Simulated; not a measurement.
# Mo6S8Sn, a composed functional +U: a self-consistent calculation at fixed positions

Program: an electronic-structure code (development build), plane waves with its own PAW datasets. The cell matches entry 1529546 of the Crystallography Open Database, at 1.003 times its volume per atom.

## Input

Lengths are in Å, energies in eV and positions fractional. Keys for the starting density, mixing and convergence are left out.

```yaml
crystal:
  lattice:
    - [6.52223828, 0.0, 0.0]
    - [0.04553053, 6.52207811, 0.0]
    - [0.04553053, 0.04522018, 6.52191793]
  atoms:
    - { symbol: Mo, position: [0.2248, 0.5605, 0.4152], spin: 2.0 }
    - { symbol: Mo, position: [0.4152, 0.2248, 0.5605], spin: -2.0 }
    - { symbol: Mo, position: [0.5605, 0.4152, 0.2248], spin: 2.0 }
    - { symbol: Mo, position: [0.7752, 0.4395, 0.5848], spin: -2.0 }
    - { symbol: Mo, position: [0.5848, 0.7752, 0.4395], spin: 2.0 }
    - { symbol: Mo, position: [0.4395, 0.5848, 0.7752], spin: -2.0 }
    - { symbol: S, position: [0.7429, 0.1299, 0.3795], spin: 0.0 }
    - { symbol: S, position: [0.3795, 0.7429, 0.1299], spin: 0.0 }
    - { symbol: S, position: [0.1299, 0.3795, 0.7429], spin: 0.0 }
    - { symbol: S, position: [0.2571, 0.8701, 0.6205], spin: 0.0 }
    - { symbol: S, position: [0.6205, 0.2571, 0.8701], spin: 0.0 }
    - { symbol: S, position: [0.8701, 0.6205, 0.2571], spin: 0.0 }
    - { symbol: Sn, position: [0.0, 0.0, 0.0], spin: 0.0 }
    - { symbol: S, position: [0.2424, 0.2424, 0.2424], spin: 0.0 }
    - { symbol: S, position: [0.7576, 0.7576, 0.7576], spin: 0.0 }
kpoints:
  mp_grid: { grid: [3, 3, 3], shift: [0.5, 0.5, 0.5] }
magnetization:
  spin_polarized: true
scf:
  occupations: { method: fermi_dirac, width: 0.037 }
hamiltonian:
  pseudopotentials: { kind: paw }
  xc: { exchange: { pbe: 0.49, rpw86: 0.51 }, correlation: lyp }
  hubbard:
    projectors: all-electron-ortho-atomic
    sites: [{ species: Mo, l: d, u_eff: 2.76 }]
basis:
  ecutwfc: 420
```

## Result

- Free energy: -43165.4351 eV per cell, -2877.6957 eV per atom (its zero depends on the PAW datasets)
- Energy extrapolated to zero smearing: -43165.4204 eV per cell
- Valence electrons: 146
- k-points at the start of the run: 14
- Spin: collinear
- Total spin moment of the cell: about 0.8 μB

Electrons near each atom are the smooth valence density's integral over a sphere (radii in Å: Mo 1.40, S 1.32, Sn 1.40). The spheres may overlap, only waves up to 11 Å⁻¹ are summed, and the values aren't ionic charges. The spin moments are the program's own, from other spheres that don't overlap.

| Atom | Electrons | Spin moment, μB |
|---|---|---|
| Mo 1 | 13.00 | -0.57 |
| Mo 2 | 12.98 | 0.39 |
| Mo 3 | 12.99 | 0.39 |
| Mo 4 | 13.00 | -0.57 |
| Mo 5 | 12.98 | 0.40 |
| Mo 6 | 12.99 | 0.39 |
| S 7 | 5.58 | 0.01 |
| S 8 | 5.58 | 0.01 |
| S 9 | 5.58 | 0.00 |
| S 10 | 5.58 | 0.01 |
| S 11 | 5.58 | 0.01 |
| S 12 | 5.58 | 0.00 |
| Sn 13 | 11.98 | 0.01 |
| S 14 | 5.66 | 0.01 |
| S 15 | 5.66 | 0.01 |

Long-wave Fourier components of the smooth valence density, as its integral over the cell times exp(-iG·r), in electrons:

| h k l | d, Å | Re | Im |
|---|---|---|---|
| 1 0 0 | 6.522 | -28.0 | 0.00 |
| 0 1 0 | 6.522 | -28.0 | 0.00 |
| 0 0 1 | 6.522 | -28.0 | 0.00 |
| 0 1 1 | 4.628 | 17.9 | 0.00 |
| 1 1 0 | 4.628 | 17.9 | 0.00 |
| 1 0 1 | 4.628 | 17.9 | 0.00 |
| 1 -1 0 | 4.596 | 17.2 | 0.00 |
| 1 0 -1 | 4.596 | 17.2 | 0.00 |
| 0 1 -1 | 4.596 | 17.2 | 0.00 |
| 1 1 1 | 3.792 | 25.2 | 0.00 |
| 1 -1 -1 | 3.757 | 14.0 | 0.00 |
| 1 -1 1 | 3.757 | 14.0 | 0.00 |
| 1 1 -1 | 3.757 | 14.0 | 0.00 |
| 2 0 0 | 3.261 | 0.93 | 0.00 |

This state isn't known to be the ground state.
